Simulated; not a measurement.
# LuP, r2SCAN: a self-consistent calculation at fixed positions

Program: an electronic-structure code (development build), plane waves with its own PAW datasets. The cell is a known structure type with other elements put in, at an estimated volume, with no exact symmetry. It was generated, and needn't be a real material.

## Input

Lengths are in Å, energies in eV and positions fractional. Keys for the starting density, mixing and convergence are left out.

```yaml
crystal:
  lattice:
    - [-0.00693274, 2.72157996, 2.74324564]
    - [2.71611607, -0.00342038, 2.73973228]
    - [2.70025455, 2.70220608, 0.01244114]
  atoms:
    - { symbol: Lu, position: [0.013497, 0.016823, 0.977944] }
    - { symbol: P, position: [0.494116, 0.505357, 0.501741] }
kpoints:
  mp_grid: { grid: [6, 6, 6], shift: [0.5, 0.0, 0.5] }
magnetization:
  spin_polarized: false
scf:
  occupations: { method: fermi_dirac }
  lower_state_search: "off"
hamiltonian:
  pseudopotentials: { kind: paw }
  xc: r2scan
basis:
  ecutwfc: 500
```

## Result

- Free energy: -15506.4320 eV per cell, -7753.2160 eV per atom (its zero depends on the PAW datasets)
- Energy extrapolated to zero smearing: -15506.4301 eV per cell
- Valence electrons: 30
- k-points at the start of the run: 108
- Spin: not polarised

Electrons near each atom are the smooth valence density's integral over a sphere (radii in Å: Lu 1.40, P 1.39). The spheres may overlap, only waves up to 11 Å⁻¹ are summed, and the values aren't ionic charges.

| Atom | Electrons |
|---|---|
| Lu 1 | 22.97 |
| P 2 | 4.83 |

Long-wave Fourier components of the smooth valence density, as its integral over the cell times exp(-iG·r), in electrons:

| h k l | d, Å | Re | Im |
|---|---|---|---|
| 1 0 0 | 3.152 | 15.5 | -1.58 |
| 0 1 0 | 3.147 | 15.5 | -1.80 |
| 1 1 1 | 3.142 | 15.5 | -0.90 |
| 0 0 1 | 3.123 | 15.4 | 2.46 |
| 1 1 0 | 2.735 | 17.4 | -3.06 |
| 1 0 1 | 2.713 | 17.6 | 0.90 |
| 0 1 1 | 2.712 | 17.6 | 0.46 |
| 2 1 1 | 1.932 | 12.2 | -1.64 |
| 1 2 1 | 1.929 | 12.1 | -1.90 |
| 1 -1 0 | 1.926 | 12.2 | 0.27 |
| 1 0 -1 | 1.923 | 11.9 | -2.65 |
| 0 1 -1 | 1.921 | 11.8 | -2.91 |
| 1 1 2 | 1.910 | 12.1 | 1.03 |
| 2 2 1 | 1.650 | 9.83 | -2.39 |

This state isn't known to be the ground state.
